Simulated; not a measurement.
# N5Ce3B2, PBE: a self-consistent calculation at fixed positions

Program: an electronic-structure code (development build), plane waves with its own PAW datasets. The cell is a crystal's, with a point defect. It was generated, and needn't be a real material.

## Input

Lengths are in Å, energies in eV and positions fractional. Keys for the starting density, mixing and convergence are left out.

```yaml
crystal:
  lattice:
    - [0.015875, 3.610155, 0.031436]
    - [6.301166, -1.777572, 0.041764]
    - [-0.473337, 1.741989, -6.828678]
  atoms:
    - { symbol: "N", position: [0.317887, 0.199678, 0.565448] }
    - { symbol: "N", position: [0.690881, 0.830805, 0.415906] }
    - { symbol: Ce, position: [0.712621, 0.286583, 0.918334] }
    - { symbol: Ce, position: [0.376379, 0.726498, 0.11053] }
    - { symbol: "N", position: [0.001805, 0.000256, 0.008758] }
    - { symbol: Ce, position: [0.928815, 0.155645, 0.342871] }
    - { symbol: B, position: [0.381383, 0.421828, 0.608298] }
    - { symbol: B, position: [0.63033, 0.578097, 0.378854] }
    - { symbol: "N", position: [0.638779, 0.446687, 0.223945] }
    - { symbol: "N", position: [0.396661, 0.598785, 0.811344] }
kpoints:
  mp_grid: { grid: [5, 3, 3], shift: [0.5, 0.5, 0.0] }
magnetization:
  spin_polarized: false
scf:
  occupations: { method: fermi_dirac }
  lower_state_search: "off"
hamiltonian:
  pseudopotentials: { kind: paw }
  xc: pbe
basis:
  ecutwfc: 420
```

## Result

- Free energy: -21964.8658 eV per cell, -2196.4866 eV per atom (its zero depends on the PAW datasets)
- Energy extrapolated to zero smearing: -21964.7090 eV per cell
- Valence electrons: 67
- k-points at the start of the run: 23
- Spin: not polarised

Electrons near each atom are the smooth valence density's integral over a sphere (radii in Å: N 1.02, Ce 1.40, B 1.15). The spheres may overlap, only waves up to 11 Å⁻¹ are summed, and the values aren't ionic charges.

| Atom | Electrons |
|---|---|
| N 1 | 5.01 |
| N 2 | 4.82 |
| Ce 3 | 9.35 |
| Ce 4 | 9.49 |
| N 5 | 4.65 |
| Ce 6 | 9.59 |
| B 7 | 3.50 |
| B 8 | 4.08 |
| N 9 | 5.25 |
| N 10 | 4.73 |

Long-wave Fourier components of the smooth valence density, as its integral over the cell times exp(-iG·r), in electrons:

| h k l | d, Å | Re | Im |
|---|---|---|---|
| 0 0 1 | 6.839 | 5.57 | -10.6 |
| 0 1 0 | 6.289 | -2.27 | -6.60 |
| 0 1 -1 | 4.823 | -7.12 | 7.85 |
| 0 1 1 | 4.457 | 1.29 | 0.48 |
| 0 0 2 | 3.420 | 4.19 | 5.86 |
| 1 0 0 | 3.401 | -6.92 | 4.61 |
| 1 -1 1 | 3.361 | -5.76 | -2.69 |
| 1 -1 0 | 3.353 | 7.16 | 7.57 |
| 1 0 1 | 3.339 | 6.24 | -2.55 |
| 0 2 0 | 3.145 | -6.60 | -3.93 |
| 0 1 -2 | 3.109 | 3.95 | -2.90 |
| 0 2 -1 | 2.947 | 0.73 | 1.29 |
| 0 1 2 | 2.909 | 11.2 | -0.06 |
| 1 0 -1 | 2.818 | -5.59 | 2.05 |

This state isn't known to be the ground state.
